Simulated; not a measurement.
# BaNd2CoO5, r2SCAN: a self-consistent calculation at fixed positions

Program: an electronic-structure code (development build), plane waves with its own PAW datasets. The cell is a slab in vacuum. It was generated, and needn't be a real material.

## Input

Lengths are in Å, energies in eV and positions fractional. Keys for the starting density, mixing and convergence are left out.

```yaml
crystal:
  lattice:
    - [3.815113, 0.0, 0.0]
    - [1.979605, 6.804374, 0.0]
    - [0.0, 0.0, 21.41054173]
  atoms:
    - { symbol: Ba, position: [0.821531, 0.335775, 0.57540773] }
    - { symbol: Nd, position: [0.087148, 0.818005, 0.49839646] }
    - { symbol: Nd, position: [0.787235, 0.441491, 0.3970007] }
    - { symbol: Co, position: [0.448471, 0.126943, 0.44707713] }
    - { symbol: O, position: [0.925838, 0.129259, 0.44636789] }
    - { symbol: O, position: [0.164125, 0.67802, 0.6029993] }
    - { symbol: O, position: [0.255763, 0.469641, 0.47284482] }
    - { symbol: O, position: [0.498615, 0.003703, 0.54617991] }
    - { symbol: O, position: [0.614291, 0.787329, 0.42183019] }
kpoints:
  mp_grid: { grid: [5, 3, 1], shift: [0.5, 0.5, 0.0] }
magnetization:
  spin_polarized: false
scf:
  occupations: { method: fermi_dirac }
  lower_state_search: standard
hamiltonian:
  pseudopotentials: { kind: paw }
  xc: r2scan
efield:
  axis: 3
  dipole_correction: true
  amplitude: -0.158
basis:
  ecutwfc: 500
```

## Result

- Free energy: -28628.7155 eV per cell, -3180.9684 eV per atom (its zero depends on the PAW datasets)
- Energy extrapolated to zero smearing: -28628.3436 eV per cell
- Valence electrons: 85
- k-points at the start of the run: 8
- Spin: not polarised

Electrons near each atom are the smooth valence density's integral over a sphere (radii in Å: Ba 1.40, Nd 1.40, Co 1.39, O 0.95). The spheres may overlap, only waves up to 11 Å⁻¹ are summed, and the values aren't ionic charges.

| Atom | Electrons |
|---|---|
| Ba 1 | 7.29 |
| Nd 2 | 11.42 |
| Nd 3 | 11.52 |
| Co 4 | 16.77 |
| O 5 | 5.74 |
| O 6 | 5.43 |
| O 7 | 5.59 |
| O 8 | 5.53 |
| O 9 | 5.57 |

Long-wave Fourier components of the smooth valence density, as its integral over the cell times exp(-iG·r), in electrons:

| h k l | d, Å | Re | Im |
|---|---|---|---|
| 0 0 1 | 21.410 | -76.7 | -9.88 |
| 0 0 2 | 10.705 | 54.9 | 17.2 |
| 0 0 3 | 7.137 | -27.7 | -20.7 |
| 0 1 0 | 6.804 | 4.21 | -5.67 |
| 0 1 1 | 6.485 | -11.5 | 5.08 |
| 0 1 -1 | 6.485 | -0.75 | 5.04 |
| 0 1 2 | 5.742 | 19.5 | -2.42 |
| 0 1 -2 | 5.742 | 1.60 | -4.32 |
| 0 0 4 | 5.353 | 3.61 | 20.5 |
| 0 1 3 | 4.925 | -24.3 | -2.22 |
| 0 1 -3 | 4.925 | -4.44 | 3.98 |
| 0 0 5 | 4.282 | 11.7 | -17.8 |
| 0 1 4 | 4.207 | 23.4 | 7.69 |
| 0 1 -4 | 4.207 | 5.77 | -3.47 |

This state isn't known to be the ground state.
